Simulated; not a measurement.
# Ca3NP, revPBE: a self-consistent calculation at fixed positions

Program: an electronic-structure code (development build), plane waves with its own PAW datasets. The cell is strained, with displaced atoms. It was generated, and needn't be a real material.

## Input

Lengths are in Å, energies in eV and positions fractional. Keys for the starting density, mixing and convergence are left out.

```yaml
crystal:
  lattice:
    - [4.650183, -0.069032, 0.059714]
    - [-0.069032, 4.789448, 0.017631]
    - [0.059714, 0.017631, 4.528055]
  atoms:
    - { symbol: Ca, position: [0.002907, 0.539886, 0.546431] }
    - { symbol: Ca, position: [0.489919, 0.028109, 0.505341] }
    - { symbol: Ca, position: [0.480808, 0.481799, 0.019087] }
    - { symbol: "N", position: [0.479372, 0.504012, 0.511413] }
    - { symbol: P, position: [0.004293, 0.006859, 0.037493] }
kpoints:
  mp_grid: { grid: [4, 4, 4], shift: [0.5, 0.5, 0.5] }
magnetization:
  spin_polarized: false
scf:
  occupations: { method: fermi_dirac }
  lower_state_search: "off"
hamiltonian:
  pseudopotentials: { kind: paw }
  xc: revpbe
basis:
  ecutwfc: 420
```

## Result

- Free energy: -6607.6609 eV per cell, -1321.5322 eV per atom (its zero depends on the PAW datasets)
- Energy extrapolated to zero smearing: -6607.6608 eV per cell
- Valence electrons: 40
- k-points at the start of the run: 32
- Spin: not polarised

Electrons near each atom are the smooth valence density's integral over a sphere (radii in Å: Ca 1.40, N 1.02, P 1.39). The spheres may overlap, only waves up to 11 Å⁻¹ are summed, and the values aren't ionic charges.

| Atom | Electrons |
|---|---|
| Ca 1 | 8.64 |
| Ca 2 | 8.60 |
| Ca 3 | 8.70 |
| N 4 | 4.89 |
| P 5 | 4.35 |

Long-wave Fourier components of the smooth valence density, as its integral over the cell times exp(-iG·r), in electrons:

| h k l | d, Å | Re | Im |
|---|---|---|---|
| 0 1 0 | 4.788 | -8.49 | -0.36 |
| 1 0 0 | 4.647 | -8.51 | -2.22 |
| 0 0 1 | 4.527 | -8.40 | 1.01 |
| 1 -1 0 | 3.385 | 0.51 | -2.21 |
| 0 1 1 | 3.303 | -0.74 | -2.84 |
| 1 1 0 | 3.287 | 0.15 | 3.96 |
| 1 0 1 | 3.286 | 0.28 | 1.67 |
| 0 1 -1 | 3.276 | 0.26 | 0.31 |
| 1 0 -1 | 3.201 | 0.21 | -1.25 |
| 1 -1 1 | 2.728 | 13.5 | -0.40 |
| 1 -1 -1 | 2.694 | 12.6 | 4.21 |
| 1 1 1 | 2.691 | 12.6 | -3.40 |
| 1 1 -1 | 2.630 | 12.9 | 1.11 |
| 0 2 0 | 2.394 | 16.3 | -2.89 |

This state isn't known to be the ground state.
